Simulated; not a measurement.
# Cl4OsBr, r2SCAN: a self-consistent calculation at fixed positions

Program: an electronic-structure code (development build), plane waves with its own PAW datasets. The cell is a crystal's, with a point defect. It was generated, and needn't be a real material.

## Input

Lengths are in Å, energies in eV and positions fractional. Keys for the starting density, mixing and convergence are left out.

```yaml
crystal:
  lattice:
    - [4.381429, 4.607889, -0.01408]
    - [4.388644, -4.61476, -0.012456]
    - [0.011914, 0.000694, -3.946099]
  atoms:
    - { symbol: Cl, position: [0.188226, 0.805606, 0.507821] }
    - { symbol: Cl, position: [0.800545, 0.183121, 0.50355] }
    - { symbol: Os, position: [0.002004, 0.998665, 0.004813], spin: 2.0 }
    - { symbol: Cl, position: [0.290161, 0.284487, 0.998996] }
    - { symbol: Cl, position: [0.723109, 0.715504, 0.001462] }
    - { symbol: Br, position: [0.48947, 0.578732, 0.459166] }
kpoints:
  mp_grid: { grid: [3, 3, 5], shift: [0.0, 0.0, 0.5] }
magnetization:
  spin_polarized: true
scf:
  occupations: { method: fermi_dirac }
hamiltonian:
  pseudopotentials: { kind: paw }
  xc: r2scan
total_charge: -1
basis:
  ecutwfc: 500
```

## Result

- Free energy: -18518.9730 eV per cell, -3086.4955 eV per atom (its zero depends on the PAW datasets)
- Energy extrapolated to zero smearing: -18518.9073 eV per cell
- Valence electrons: 52
- k-points at the start of the run: 23
- Spin: collinear
- Total spin moment of the cell: about 0.9 μB

Electrons near each atom are the smooth valence density's integral over a sphere (radii in Å: Cl 1.28, Os 1.40, Br 1.40). The spheres may overlap, only waves up to 11 Å⁻¹ are summed, and the values aren't ionic charges. The spin moments are the program's own, from other spheres that don't overlap.

| Atom | Electrons | Spin moment, μB |
|---|---|---|
| Cl 1 | 6.22 | -0.01 |
| Cl 2 | 6.17 | 0.01 |
| Os 3 | 14.40 | 0.54 |
| Cl 4 | 6.20 | 0.04 |
| Cl 5 | 6.24 | 0.07 |
| Br 6 | 6.15 | 0.04 |

Long-wave Fourier components of the smooth valence density, as its integral over the cell times exp(-iG·r), in electrons:

| h k l | d, Å | Re | Im |
|---|---|---|---|
| 0 1 0 | 6.360 | 10.7 | 2.88 |
| 1 0 0 | 6.350 | 9.73 | -0.33 |
| 1 -1 0 | 4.611 | 19.0 | 1.83 |
| 1 1 0 | 4.385 | 16.8 | -0.80 |
| 0 0 1 | 3.946 | 7.19 | -1.05 |
| 0 1 1 | 3.359 | 8.55 | -0.99 |
| 1 0 1 | 3.359 | 8.95 | 0.65 |
| 0 1 -1 | 3.347 | 7.79 | -2.13 |
| 1 0 -1 | 3.345 | 8.79 | -0.68 |
| 0 2 0 | 3.180 | -0.91 | -2.75 |
| 2 0 0 | 3.175 | 0.21 | 0.39 |
| 1 -1 1 | 2.999 | 19.2 | -2.99 |
| 1 -1 -1 | 2.998 | 18.3 | -0.88 |
| 1 1 1 | 2.942 | -6.76 | 0.24 |

This state isn't known to be the ground state.
